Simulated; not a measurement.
# K2S8Ce2Si2, PBE: a self-consistent calculation at fixed positions

Program: an electronic-structure code (development build), plane waves with its own PAW datasets. The cell matches entry 1531333 of the Crystallography Open Database, at 1.039 times its volume per atom.

## Input

Lengths are in Å, energies in eV and positions fractional. Keys for the starting density, mixing and convergence are left out.

```yaml
crystal:
  lattice:
    - [6.575245, 0.0, 0.0]
    - [0.0, 6.646452, 0.0]
    - [-2.636013, 0.0, 8.34461]
  atoms:
    - { symbol: K, position: [0.7217, 0.25, 0.9329] }
    - { symbol: K, position: [0.2783, 0.75, 0.0671] }
    - { symbol: S, position: [0.0005, 0.9982, 0.2732] }
    - { symbol: S, position: [0.9995, 0.4982, 0.7268] }
    - { symbol: S, position: [0.9995, 0.0018, 0.7268] }
    - { symbol: S, position: [0.0005, 0.5018, 0.2732] }
    - { symbol: Ce, position: [0.76945, 0.25, 0.44972] }
    - { symbol: Ce, position: [0.23055, 0.75, 0.55028] }
    - { symbol: Si, position: [0.212, 0.25, 0.3124] }
    - { symbol: Si, position: [0.788, 0.75, 0.6876] }
    - { symbol: S, position: [0.4082, 0.25, 0.1634] }
    - { symbol: S, position: [0.5918, 0.75, 0.8366] }
    - { symbol: S, position: [0.3908, 0.25, 0.5621] }
    - { symbol: S, position: [0.6092, 0.75, 0.4379] }
kpoints:
  mp_grid: { grid: [3, 3, 2], shift: [0.0, 0.5, 0.5] }
magnetization:
  spin_polarized: false
scf:
  occupations: { method: fermi_dirac }
  lower_state_search: "off"
hamiltonian:
  pseudopotentials: { kind: paw }
  xc: pbe
basis:
  ecutwfc: 420
```

## Result

- Free energy: -24734.4969 eV per cell, -1766.7498 eV per atom (its zero depends on the PAW datasets)
- Energy extrapolated to zero smearing: -24734.1531 eV per cell
- Valence electrons: 98
- k-points at the start of the run: 6
- Spin: not polarised

Electrons near each atom are the smooth valence density's integral over a sphere (radii in Å: K 1.40, S 1.32, Ce 1.40, Si 1.40). The spheres may overlap, only waves up to 11 Å⁻¹ are summed, and the values aren't ionic charges.

| Atom | Electrons |
|---|---|
| K 1 | 7.81 |
| K 2 | 7.81 |
| S 3 | 5.45 |
| S 4 | 5.45 |
| S 5 | 5.45 |
| S 6 | 5.45 |
| Ce 7 | 9.23 |
| Ce 8 | 9.23 |
| Si 9 | 4.16 |
| Si 10 | 4.16 |
| S 11 | 5.45 |
| S 12 | 5.45 |
| S 13 | 5.40 |
| S 14 | 5.40 |

Long-wave Fourier components of the smooth valence density, as the integral over the cell of the density times exp(-iG·r), in electrons:

| h k l | d, Å | Re | Im |
|---|---|---|---|
| 0 0 1 | 8.345 | -14.9 | 0.00 |
| 1 0 0 | 6.270 | 4.86 | 0.00 |
| 1 0 -1 | 5.946 | 2.72 | 0.00 |
| 0 1 1 | 5.199 | -8.29 | 0.00 |
| 0 1 -1 | 5.199 | 8.29 | 0.00 |
| 1 1 0 | 4.561 | 13.7 | 0.00 |
| 1 -1 0 | 4.561 | -13.7 | 0.00 |
| 1 1 -1 | 4.431 | 0.63 | 0.00 |
| 1 -1 -1 | 4.431 | -0.63 | 0.00 |
| 1 0 1 | 4.415 | -10.8 | 0.00 |
| 0 0 2 | 4.172 | 3.53 | 0.00 |
| 1 0 -2 | 4.088 | 4.88 | 0.00 |
| 1 1 1 | 3.677 | 3.55 | 0.00 |
| 1 -1 1 | 3.677 | -3.55 | 0.00 |

This state isn't known to be the ground state. Spin polarisation was switched off, and a magnetic state may lie much lower.
